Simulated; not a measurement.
# Br6Ir2, PBEsol +U with spin-orbit coupling: a self-consistent calculation at fixed positions

Program: an electronic-structure code (development build), plane waves with its own PAW datasets. The cell is strained, with displaced atoms. It was generated, and needn't be a real material.

## Input

Lengths are in Å, energies in eV and positions fractional. Keys for the starting density, mixing and convergence are left out.

```yaml
crystal:
  lattice:
    - [6.475558, -0.007368, 0.007257]
    - [3.2442, -5.655739, -0.016314]
    - [2.082416, -0.024192, -6.166622]
  atoms:
    - { symbol: Br, position: [0.419449, 0.649432, 0.22473] }
    - { symbol: Br, position: [0.935025, 0.647357, 0.771166] }
    - { symbol: Br, position: [0.582214, 0.341232, 0.765421] }
    - { symbol: Br, position: [0.077508, 0.339539, 0.220454] }
    - { symbol: Ir, position: [0.16666, 0.671156, 0.997744], spin: 1, spin_axis: [0.31994, -0.00372, -0.94743] }
    - { symbol: Ir, position: [0.839773, 0.332653, 0.002483], spin: 1, spin_axis: [0.31994, -0.00372, -0.94743] }
    - { symbol: Br, position: [0.228252, 0.002308, 0.774007] }
    - { symbol: Br, position: [0.771133, 0.004447, 0.223661] }
kpoints:
  mp_grid: { grid: [4, 3, 3], shift: [0.5, 0.5, 0.0] }
magnetization:
  noncollinear: true
  spin_orbit: true
scf:
  occupations: { method: fermi_dirac }
hamiltonian:
  pseudopotentials: { kind: paw_fr }
  xc: pbesol
  hubbard:
    projectors: all-electron-ortho-atomic
    sites: [{ species: Ir, l: d, u_eff: 1.82 }]
basis:
  ecutwfc: 420
```

## Result

- Free energy: -40081.4586 eV per cell, -5010.1823 eV per atom (its zero depends on the PAW datasets)
- Energy extrapolated to zero smearing: -40081.4584 eV per cell
- Valence electrons: 76
- k-points at the start of the run: 36
- Spin: spinor wavefunctions, with every site's spin moment under 0.01 μB

Electrons near each atom are the smooth valence density's integral over a sphere (radii in Å: Br 1.40, Ir 1.40). The spheres may overlap, only waves up to 11 Å⁻¹ are summed, and the values aren't ionic charges.

| Atom | Electrons |
|---|---|
| Br 1 | 6.10 |
| Br 2 | 6.11 |
| Br 3 | 6.03 |
| Br 4 | 6.12 |
| Ir 5 | 15.87 |
| Ir 6 | 15.90 |
| Br 7 | 6.08 |
| Br 8 | 6.08 |

Eigenvalues of the Hubbard occupation matrices (spin and orbital together):

- Ir 5 5d: 0.47 0.47 0.48 0.48 0.98 0.98 0.98 0.98 0.98 0.98
- Ir 6 5d: 0.47 0.47 0.48 0.48 0.98 0.98 0.98 0.98 0.98 0.98

Long-wave Fourier components of the smooth valence density, as the integral over the cell of the density times exp(-iG·r), in electrons:

| h k l | d, Å | Re | Im |
|---|---|---|---|
| 0 0 1 | 6.169 | 34.5 | 0.10 |
| 0 1 0 | 5.652 | -15.4 | -0.50 |
| 1 0 0 | 5.394 | 16.3 | -0.60 |
| 1 1 0 | 5.394 | 15.8 | -0.27 |
| 1 1 1 | 4.789 | 13.4 | -0.89 |
| 1 0 1 | 4.767 | 15.3 | -0.33 |
| 0 1 1 | 4.182 | -12.5 | 0.00 |
| 0 1 -1 | 4.153 | -11.8 | 0.20 |
| 1 0 -1 | 3.597 | 11.4 | -0.56 |
| 1 1 -1 | 3.587 | 11.2 | -0.26 |
| 1 -1 0 | 3.211 | -20.7 | 0.26 |
| 1 2 0 | 3.211 | -20.5 | 0.86 |
| 2 1 1 | 3.182 | 19.1 | -1.15 |
| 0 0 2 | 3.084 | 3.54 | -0.76 |

This state isn't known to be the ground state.
